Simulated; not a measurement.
# Ag2Fe2S4, r2SCAN +U: a self-consistent calculation at fixed positions

Program: an electronic-structure code (development build), plane waves with its own PAW datasets. The cell is strained, with displaced atoms. It was generated, and needn't be a real material.

## Input

Lengths are in Å, energies in eV and positions fractional. Keys for the starting density, mixing and convergence are left out.

```yaml
crystal:
  lattice:
    - [-0.008293, 5.21515, 0.00042]
    - [5.218797, -0.008293, -0.013833]
    - [2.619052, 2.603009, -5.233993]
  atoms:
    - { symbol: Ag, position: [0.031801, 0.990673, 0.983766] }
    - { symbol: Ag, position: [0.72577, 0.237787, 0.51581] }
    - { symbol: Fe, position: [0.477296, 0.475277, 0.005156] }
    - { symbol: Fe, position: [0.220759, 0.721528, 0.506616] }
    - { symbol: S, position: [0.38868, 0.416267, 0.735826] }
    - { symbol: S, position: [0.583226, 0.130581, 0.241562] }
    - { symbol: S, position: [0.861591, 0.848224, 0.750859] }
    - { symbol: S, position: [0.161064, 0.63805, 0.235719] }
kpoints:
  mp_grid: { grid: [4, 4, 4], shift: [0.0, 0.5, 0.0] }
magnetization:
  spin_polarized: true
scf:
  occupations: { method: fermi_dirac }
hamiltonian:
  pseudopotentials: { kind: paw }
  xc: r2scan
  hubbard:
    projectors: all-electron-ortho-atomic
    sites: [{ species: Fe, l: d, u_eff: 4.71 }]
total_charge: -2
basis:
  ecutwfc: 500
```

## Result

- Free energy: -27778.7980 eV per cell, -3472.3497 eV per atom (its zero depends on the PAW datasets)
- Energy extrapolated to zero smearing: -27778.7979 eV per cell
- Valence electrons: 96
- k-points at the start of the run: 32
- Spin: collinear
- Total spin moment of the cell: about 0.0 μB

Electrons near each atom are the smooth valence density's integral over a sphere (radii in Å: Ag 1.40, Fe 1.40, S 1.32). The spheres may overlap, only waves up to 11 Å⁻¹ are summed, and the values aren't ionic charges. The spin moments are the program's own, from other spheres that don't overlap.

| Atom | Electrons | Spin moment, μB |
|---|---|---|
| Ag 1 | 18.58 | -0.01 |
| Ag 2 | 18.59 | 0.00 |
| Fe 3 | 16.37 | -3.02 |
| Fe 4 | 16.18 | 3.08 |
| S 5 | 6.08 | -0.01 |
| S 6 | 5.85 | -0.01 |
| S 7 | 5.89 | 0.00 |
| S 8 | 6.04 | 0.01 |

Long-wave Fourier components of the smooth valence density, as its integral over the cell times exp(-iG·r), in electrons:

| h k l | d, Å | Re | Im |
|---|---|---|---|
| 0 0 1 | 5.227 | 0.28 | 3.41 |
| 0 1 1 | 4.679 | 3.30 | 2.14 |
| 1 0 0 | 4.667 | 0.10 | -3.81 |
| 1 0 1 | 4.666 | -0.63 | -4.32 |
| 0 1 0 | 4.659 | 0.04 | -2.04 |
| 1 -1 0 | 3.695 | -0.31 | -5.20 |
| 1 1 1 | 3.683 | 0.33 | -2.83 |
| 1 -1 -1 | 3.023 | 47.3 | -12.3 |
| 1 1 2 | 3.016 | 48.2 | -3.69 |
| 1 -1 1 | 3.012 | 46.8 | 7.42 |
| 1 1 0 | 3.006 | 46.9 | 18.9 |
| 0 1 2 | 2.905 | -1.32 | 0.69 |
| 1 0 -1 | 2.898 | 2.71 | -7.20 |
| 1 0 2 | 2.897 | 3.50 | 1.28 |

This state isn't known to be the ground state.
